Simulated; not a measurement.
# Se4Ni2Pt, r2SCAN: a self-consistent calculation at fixed positions

Program: an electronic-structure code (development build), plane waves with its own PAW datasets. The cell is a known structure type with other elements put in, then strained and with its atoms displaced. It was generated, and needn't be a real material.

## Input

Lengths are in Å, energies in eV and positions fractional. Keys for the starting density, mixing and convergence are left out.

```yaml
crystal:
  lattice:
    - [-0.080976, 3.563813, 0.14691]
    - [6.361928, -1.918579, 0.001183]
    - [2.99577, -0.288777, -5.347848]
  atoms:
    - { symbol: Se, position: [0.155168, 0.272503, 0.533445] }
    - { symbol: Se, position: [0.909529, 0.778669, 0.414049] }
    - { symbol: Se, position: [0.58711, 0.292768, 0.985669] }
    - { symbol: Se, position: [0.416036, 0.758593, 0.96294] }
    - { symbol: Ni, position: [0.752971, 0.458184, 0.295717] }
    - { symbol: Ni, position: [0.309955, 0.530356, 0.711627] }
    - { symbol: Pt, position: [0.014221, 0.010304, 0.974558] }
kpoints:
  mp_grid: { grid: [5, 3, 4], shift: [0.0, 0.0, 0.0] }
magnetization:
  spin_polarized: false
scf:
  occupations: { method: gaussian, width: 0.0158 }
  lower_state_search: "off"
hamiltonian:
  pseudopotentials: { kind: paw }
  xc: r2scan
basis:
  ecutwfc: 500
```

## Result

- Free energy: -46139.9906 eV per cell, -6591.4272 eV per atom (its zero depends on the PAW datasets)
- Energy extrapolated to zero smearing: -46139.9901 eV per cell
- Valence electrons: 118
- k-points at the start of the run: 31
- Spin: not polarised

Electrons near each atom are the smooth valence density's integral over a sphere (radii in Å: Se 1.40, Ni 1.38, Pt 1.40). The spheres may overlap, only waves up to 11 Å⁻¹ are summed, and the values aren't ionic charges.

| Atom | Electrons |
|---|---|
| Se 1 | 15.41 |
| Se 2 | 15.19 |
| Se 3 | 15.48 |
| Se 4 | 15.31 |
| Ni 5 | 17.88 |
| Ni 6 | 18.01 |
| Pt 7 | 17.47 |

Long-wave Fourier components of the smooth valence density, as its integral over the cell times exp(-iG·r), in electrons:

| h k l | d, Å | Re | Im |
|---|---|---|---|
| 0 1 0 | 5.551 | -19.1 | -1.73 |
| 0 0 1 | 5.369 | 8.22 | 2.81 |
| 0 1 1 | 5.336 | 20.9 | 1.46 |
| 1 0 0 | 3.384 | 3.20 | -3.24 |
| 1 -1 0 | 3.382 | 17.6 | -2.14 |
| 1 -1 -1 | 3.204 | 21.2 | -5.88 |
| 0 1 -1 | 3.176 | 15.3 | 1.24 |
| 0 2 1 | 3.155 | 16.1 | 0.79 |
| 0 1 2 | 3.055 | 17.1 | -0.86 |
| 1 0 1 | 2.953 | 10.6 | -7.52 |
| 1 0 -1 | 2.781 | -49.4 | 11.6 |
| 0 2 0 | 2.776 | -5.18 | 13.4 |
| 1 -2 -1 | 2.769 | 23.0 | 7.37 |
| 0 0 2 | 2.684 | 19.9 | 15.2 |

This state isn't known to be the ground state.
